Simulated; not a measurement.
# H16Br16I, r2SCAN: a self-consistent calculation at fixed positions

Program: an electronic-structure code (development build), plane waves with its own PAW datasets. The cell is a crystal's, with a point defect. It was generated, and needn't be a real material.

## Input

Lengths are in Å, energies in eV and positions fractional. Keys for the starting density, mixing and convergence are left out.

```yaml
crystal:
  lattice:
    - [-2.931578, -5.715213, 3.17432]
    - [5.752619, 0.14074, 6.509206]
    - [-8.498496, 5.70492, 9.775226]
  atoms:
    - { symbol: H, position: [0.011249, 0.000346, 0.012398] }
    - { symbol: H, position: [0.973353, 0.491669, 0.005012] }
    - { symbol: H, position: [0.71156, 0.230575, 0.264461] }
    - { symbol: H, position: [0.728671, 0.75079, 0.245561] }
    - { symbol: H, position: [0.495654, 0.998277, 0.501595] }
    - { symbol: H, position: [0.989469, 0.251959, 0.505597] }
    - { symbol: H, position: [0.532243, 0.501363, 0.489525] }
    - { symbol: H, position: [0.988589, 0.746222, 0.502323] }
    - { symbol: H, position: [0.716166, 0.009771, 0.736612] }
    - { symbol: H, position: [0.26328, 0.261462, 0.743298] }
    - { symbol: H, position: [0.73326, 0.482542, 0.762137] }
    - { symbol: H, position: [0.265597, 0.764061, 0.734502] }
    - { symbol: H, position: [0.489912, 0.273075, 0.001767] }
    - { symbol: H, position: [0.501513, 0.758324, 0.001475] }
    - { symbol: H, position: [0.251236, 0.99237, 0.253726] }
    - { symbol: H, position: [0.254054, 0.511521, 0.253947] }
    - { symbol: Br, position: [0.378249, 0.221825, 0.368967] }
    - { symbol: Br, position: [0.388789, 0.742531, 0.372897] }
    - { symbol: Br, position: [0.127645, 0.980369, 0.629214] }
    - { symbol: Br, position: [0.120178, 0.527508, 0.633545] }
    - { symbol: Br, position: [0.376691, 0.016918, 0.855746] }
    - { symbol: Br, position: [0.874104, 0.255051, 0.867388] }
    - { symbol: Br, position: [0.383952, 0.497007, 0.881129] }
    - { symbol: Br, position: [0.879208, 0.735777, 0.873931] }
    - { symbol: Br, position: [0.610066, 0.003552, 0.13177] }
    - { symbol: Br, position: [0.104042, 0.26923, 0.127001] }
    - { symbol: Br, position: [0.652234, 0.517315, 0.136581] }
    - { symbol: Br, position: [0.124411, 0.765305, 0.118205] }
    - { symbol: Br, position: [0.854971, 0.010971, 0.394168] }
    - { symbol: Br, position: [0.889412, 0.510222, 0.38454] }
    - { symbol: Br, position: [0.670036, 0.23244, 0.621548] }
    - { symbol: Br, position: [0.624201, 0.756277, 0.632746] }
    - { symbol: I, position: [0.800488, 0.483672, 0.600052] }
kpoints:
  mp_grid: { grid: [3, 2, 2], shift: [0.5, 0.5, 0.0] }
magnetization:
  spin_polarized: false
scf:
  occupations: { method: fermi_dirac }
  lower_state_search: "off"
hamiltonian:
  pseudopotentials: { kind: paw }
  xc: r2scan
total_charge: 1
basis:
  ecutwfc: 500
```

## Result

- Free energy: -52425.5531 eV per cell, -1588.6531 eV per atom (its zero depends on the PAW datasets)
- Energy extrapolated to zero smearing: -52425.3310 eV per cell
- Valence electrons: 144
- k-points at the start of the run: 6
- Spin: not polarised

Electrons near each atom are the smooth valence density's integral over a sphere (radii in Å: H 0.66, Br 1.40, I 1.40). The spheres may overlap, only waves up to 11 Å⁻¹ are summed, and the values aren't ionic charges.

| Atom | Electrons |
|---|---|
| H 1 | 0.32 |
| H 2 | 0.31 |
| H 3 | 0.32 |
| H 4 | 0.31 |
| H 5 | 0.32 |
| H 6 | 0.38 |
| H 7 | 0.39 |
| H 8 | 0.36 |
| H 9 | 0.34 |
| H 10 | 0.34 |
| H 11 | 0.41 |
| H 12 | 0.34 |
| H 13 | 0.31 |
| H 14 | 0.31 |
| H 15 | 0.31 |
| H 16 | 0.32 |
| Br 17 | 5.76 |
| Br 18 | 5.76 |
| Br 19 | 5.78 |
| Br 20 | 5.98 |
| Br 21 | 5.75 |
| Br 22 | 5.79 |
| Br 23 | 5.78 |
| Br 24 | 5.78 |
| Br 25 | 5.76 |
| Br 26 | 5.77 |
| Br 27 | 5.76 |
| Br 28 | 5.75 |
| Br 29 | 5.77 |
| Br 30 | 5.83 |
| Br 31 | 6.06 |
| Br 32 | 5.91 |
| I 33 | 14.98 |

Long-wave Fourier components of the smooth valence density, as its integral over the cell times exp(-iG·r), in electrons:

| h k l | d, Å | Re | Im |
|---|---|---|---|
| 0 0 1 | 13.676 | -14.5 | 10.8 |
| 0 1 0 | 8.617 | -14.5 | 0.08 |
| 0 1 1 | 7.715 | 9.66 | -8.00 |
| 1 0 0 | 6.971 | 5.46 | 17.0 |
| 0 1 -1 | 6.929 | 8.63 | 8.55 |
| 1 0 1 | 6.871 | -12.0 | -8.47 |
| 0 0 2 | 6.838 | 2.29 | -14.2 |
| 1 0 -1 | 5.710 | 4.29 | -16.6 |
| 0 1 2 | 5.696 | -3.39 | 11.8 |
| 1 1 1 | 5.592 | 8.32 | 10.4 |
| 1 0 2 | 5.549 | 17.8 | -1.77 |
| 1 1 0 | 5.473 | -4.55 | -15.2 |
| 1 -1 0 | 5.368 | -10.5 | -13.2 |
| 1 -1 1 | 5.177 | 14.8 | 4.58 |

This state isn't known to be the ground state.
